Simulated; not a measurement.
# C5H9, r2SCAN: a self-consistent calculation at fixed positions

Program: an electronic-structure code (development build), plane waves with its own PAW datasets. The cell is a known structure type with other elements put in, at an estimated volume. It was generated, and needn't be a real material.

## Input

Lengths are in Å, energies in eV and positions fractional. Keys for the starting density, mixing and convergence are left out.

```yaml
crystal:
  lattice:
    - [0.0, 0.0, 5.485587]
    - [3.65026, -3.65026, 2.742793]
    - [3.65026, 3.65026, -2.742793]
  atoms:
    - { symbol: C, position: [0.202, 0.0, 0.0] }
    - { symbol: H, position: [0.092, 0.328, 0.328] }
    - { symbol: H, position: [0.42, 0.672, 0.328] }
    - { symbol: H, position: [0.092, 0.672, 0.672] }
    - { symbol: H, position: [0.764, 0.328, 0.672] }
    - { symbol: H, position: [0.427, 0.0, 0.0] }
    - { symbol: C, position: [0.0, 0.175, 0.175] }
    - { symbol: C, position: [0.175, 0.825, 0.175] }
    - { symbol: C, position: [0.0, 0.825, 0.825] }
    - { symbol: C, position: [0.825, 0.175, 0.825] }
    - { symbol: H, position: [0.971, 0.0, 0.272] }
    - { symbol: H, position: [0.971, 0.728, 0.0] }
    - { symbol: H, position: [0.699, 0.0, 0.728] }
    - { symbol: H, position: [0.699, 0.272, 0.0] }
kpoints:
  mp_grid: { grid: [4, 4, 4], shift: [0.0, 0.5, 0.5] }
magnetization:
  spin_polarized: false
scf:
  occupations: { method: fermi_dirac, width: 0.1443 }
  lower_state_search: "off"
hamiltonian:
  pseudopotentials: { kind: paw }
  xc: r2scan
basis:
  ecutwfc: 500
```

## Result

- Free energy: -1382.0374 eV per cell, -98.7170 eV per atom (its zero depends on the PAW datasets)
- Energy extrapolated to zero smearing: -1381.8756 eV per cell
- Valence electrons: 29
- k-points at the start of the run: 11
- Spin: not polarised

Electrons near each atom are the smooth valence density's integral over a sphere (radii in Å: C 1.06, H 0.66). The spheres may overlap, only waves up to 11 Å⁻¹ are summed, and the values aren't ionic charges.

| Atom | Electrons |
|---|---|
| C 1 | 4.12 |
| H 2 | 0.70 |
| H 3 | 0.70 |
| H 4 | 0.70 |
| H 5 | 0.70 |
| H 6 | 0.68 |
| C 7 | 4.07 |
| C 8 | 4.07 |
| C 9 | 4.07 |
| C 10 | 4.07 |
| H 11 | 0.66 |
| H 12 | 0.66 |
| H 13 | 0.66 |
| H 14 | 0.66 |

Long-wave Fourier components of the smooth valence density, as its integral over the cell times exp(-iG·r), in electrons:

| h k l | d, Å | Re | Im |
|---|---|---|---|
| 0 0 1 | 5.162 | 9.74 | 0.00 |
| 0 1 0 | 5.162 | 9.74 | 0.00 |
| 1 0 -1 | 4.386 | 10.7 | -1.87 |
| 1 1 -1 | 4.386 | 10.7 | -1.87 |
| 1 0 0 | 4.386 | 10.7 | -1.87 |
| 1 1 0 | 4.386 | 10.7 | -1.87 |
| 0 1 -1 | 3.650 | 5.59 | 0.00 |
| 0 1 1 | 3.650 | 5.59 | 0.00 |
| 1 0 1 | 2.806 | -1.73 | -1.79 |
| 1 0 -2 | 2.806 | -1.73 | -1.79 |
| 1 1 -2 | 2.806 | -1.73 | -1.79 |
| 1 1 1 | 2.806 | -1.73 | -1.79 |
| 1 2 -1 | 2.806 | -1.73 | -1.79 |
| 1 -1 0 | 2.806 | -1.73 | -1.79 |

This state isn't known to be the ground state.
